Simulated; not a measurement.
# Sr2F8Mn2, a composed functional +U: a self-consistent calculation at fixed positions

Program: an electronic-structure code (development build), plane waves with its own PAW datasets. The cell is a known structure type with other elements put in, at an estimated volume. It was generated, and needn't be a real material.

## Input

Lengths are in Å, energies in eV and positions fractional. Keys for the starting density, mixing and convergence are left out.

```yaml
crystal:
  lattice:
    - [0.0, 5.616651, 0.0]
    - [5.616651, 0.0, 0.0]
    - [2.808326, 2.808326, -5.311085]
  atoms:
    - { symbol: Sr, position: [0.25, 0.25, 0.5] }
    - { symbol: Sr, position: [0.75, 0.75, 0.5] }
    - { symbol: F, position: [0.7878, 0.2878, 0.754] }
    - { symbol: F, position: [0.2878, 0.4582, 0.754] }
    - { symbol: F, position: [0.4582, 0.9582, 0.754] }
    - { symbol: F, position: [0.9582, 0.7878, 0.754] }
    - { symbol: F, position: [0.7122, 0.5418, 0.246] }
    - { symbol: F, position: [0.2122, 0.7122, 0.246] }
    - { symbol: F, position: [0.0418, 0.2122, 0.246] }
    - { symbol: F, position: [0.5418, 0.0418, 0.246] }
    - { symbol: Mn, position: [0.5, 0.0, 0.0] }
    - { symbol: Mn, position: [0.0, 0.5, 0.0] }
kpoints:
  mp_grid: { grid: [4, 4, 4], shift: [0.0, 0.0, 0.5] }
magnetization:
  spin_polarized: false
scf:
  occupations: { method: gaussian, width: 0.2053 }
  lower_state_search: "off"
hamiltonian:
  pseudopotentials: { kind: paw }
  xc: { exchange: { b88: 0.47, rpw86: 0.53 }, correlation: pbe }
  hubbard:
    projectors: all-electron-ortho-atomic
    sites: [{ species: Mn, l: d, u_eff: 3.23 }]
basis:
  ecutwfc: 420
```

## Result

- Free energy: -21476.9458 eV per cell, -1789.7455 eV per atom (its zero depends on the PAW datasets)
- Energy extrapolated to zero smearing: -21476.8703 eV per cell
- Valence electrons: 106
- k-points at the start of the run: 11
- Spin: not polarised

Electrons near each atom are the smooth valence density's integral over a sphere (radii in Å: Sr 1.40, F 0.96, Mn 1.40). The spheres may overlap, only waves up to 11 Å⁻¹ are summed, and the values aren't ionic charges.

| Atom | Electrons |
|---|---|
| Sr 1 | 8.06 |
| Sr 2 | 8.06 |
| F 3 | 6.76 |
| F 4 | 6.76 |
| F 5 | 6.76 |
| F 6 | 6.76 |
| F 7 | 6.76 |
| F 8 | 6.76 |
| F 9 | 6.76 |
| F 10 | 6.76 |
| Mn 11 | 15.37 |
| Mn 12 | 15.37 |

Eigenvalues of the Hubbard occupation matrices (for one spin):

- Mn 11 3d: 0.05 0.19 0.50 0.97 1.00
- Mn 12 3d: 0.05 0.19 0.50 0.97 1.00

Long-wave Fourier components of the smooth valence density, as its integral over the cell times exp(-iG·r), in electrons:

| h k l | d, Å | Re | Im |
|---|---|---|---|
| 0 0 1 | 5.311 | 12.6 | 0.00 |
| 1 1 1 | 3.972 | -24.2 | 0.00 |
| 1 -1 0 | 3.972 | -24.2 | 0.00 |
| 1 1 0 | 3.181 | -31.6 | 0.00 |
| 1 1 2 | 3.181 | -31.6 | 0.00 |
| 1 -1 1 | 3.181 | -31.6 | 0.00 |
| 1 -1 -1 | 3.181 | -31.6 | 0.00 |
| 0 2 1 | 2.808 | 7.95 | 0.00 |
| 2 0 1 | 2.808 | 7.95 | 0.00 |
| 0 0 2 | 2.655 | -13.4 | 0.00 |
| 0 2 0 | 2.483 | 10.4 | 0.00 |
| 0 2 2 | 2.483 | 10.4 | 0.00 |
| 2 0 0 | 2.483 | 10.4 | 0.00 |
| 2 0 2 | 2.483 | 10.4 | 0.00 |

A later search on this cell and these settings reached a state 4.4 meV per atom lower, so the state above isn't the ground state.
